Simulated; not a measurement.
# Br6B2, a composed functional: a self-consistent calculation at fixed positions

Program: an electronic-structure code (development build), plane waves with its own PAW datasets. The cell is a known structure type with other elements put in, then strained and with its atoms displaced. It was generated, and needn't be a real material.

## Input

Lengths are in Å, energies in eV and positions fractional. Keys for the starting density, mixing and convergence are left out.

```yaml
crystal:
  lattice:
    - [3.232271, 5.517238, 0.012316]
    - [-3.214546, 5.507005, -0.003931]
    - [0.017503, 0.005216, 6.95936]
  atoms:
    - { symbol: Br, position: [0.053875, 0.323121, 0.249748] }
    - { symbol: Br, position: [0.668371, 0.381455, 0.748229] }
    - { symbol: Br, position: [0.623406, 0.042876, 0.251768] }
    - { symbol: Br, position: [0.959957, 0.659782, 0.758497] }
    - { symbol: Br, position: [0.330365, 0.624678, 0.248315] }
    - { symbol: Br, position: [0.37618, 0.95873, 0.75374] }
    - { symbol: B, position: [0.329681, 0.339153, 0.244124] }
    - { symbol: B, position: [0.656593, 0.671202, 0.74625] }
kpoints:
  mp_grid: { grid: [2, 2, 2], shift: [0, 0, 0] }
magnetization:
  spin_polarized: false
scf:
  occupations: { method: cold, width: 0.014 }
hamiltonian:
  pseudopotentials: { kind: paw }
  xc: { exchange: pbesol, correlation: pbesol, exx: { coeff: 0.358 } }
basis:
  ecutwfc: 420
```

## Result

The hybrid ran on the mesh above. Its free energy and density were then corrected to a 3×3×3 mesh, by adding the change that a PBEsol run showed between the two meshes.

- Free energy: -16861.0182 eV per cell, -2107.6273 eV per atom (its zero depends on the PAW datasets)
- Valence electrons: 48
- k-points at the start of the run: 8
- Spin: not polarised

Electrons near each atom are the smooth valence density's integral over a sphere (radii in Å: Br 1.40, B 1.15). The spheres may overlap, only waves up to 11 Å⁻¹ are summed, and the values aren't ionic charges.

| Atom | Electrons |
|---|---|
| Br 1 | 6.30 |
| Br 2 | 6.31 |
| Br 3 | 6.23 |
| Br 4 | 6.23 |
| Br 5 | 6.29 |
| Br 6 | 6.28 |
| B 7 | 3.33 |
| B 8 | 3.31 |

Long-wave Fourier components of the smooth valence density, as its integral over the cell times exp(-iG·r), in electrons:

| h k l | d, Å | Re | Im |
|---|---|---|---|
| 0 0 1 | 6.959 | 0.43 | -0.01 |
| 1 0 0 | 5.573 | -4.91 | -0.55 |
| 0 1 0 | 5.557 | -4.87 | -0.09 |
| 1 1 0 | 5.512 | -5.06 | -0.19 |
| 1 0 1 | 4.361 | -7.28 | -0.23 |
| 0 1 -1 | 4.350 | 7.22 | 0.68 |
| 1 0 -1 | 4.339 | 7.65 | -0.19 |
| 0 1 1 | 4.335 | -7.38 | -0.22 |
| 1 1 1 | 4.324 | 7.32 | 0.05 |
| 1 1 -1 | 4.318 | -7.77 | 0.23 |
| 0 0 2 | 3.480 | -24.5 | 0.26 |
| 1 -1 0 | 3.223 | -5.94 | 0.24 |
| 2 1 0 | 3.197 | -5.90 | 0.37 |
| 1 2 0 | 3.188 | -6.21 | 0.10 |

This state isn't known to be the ground state.
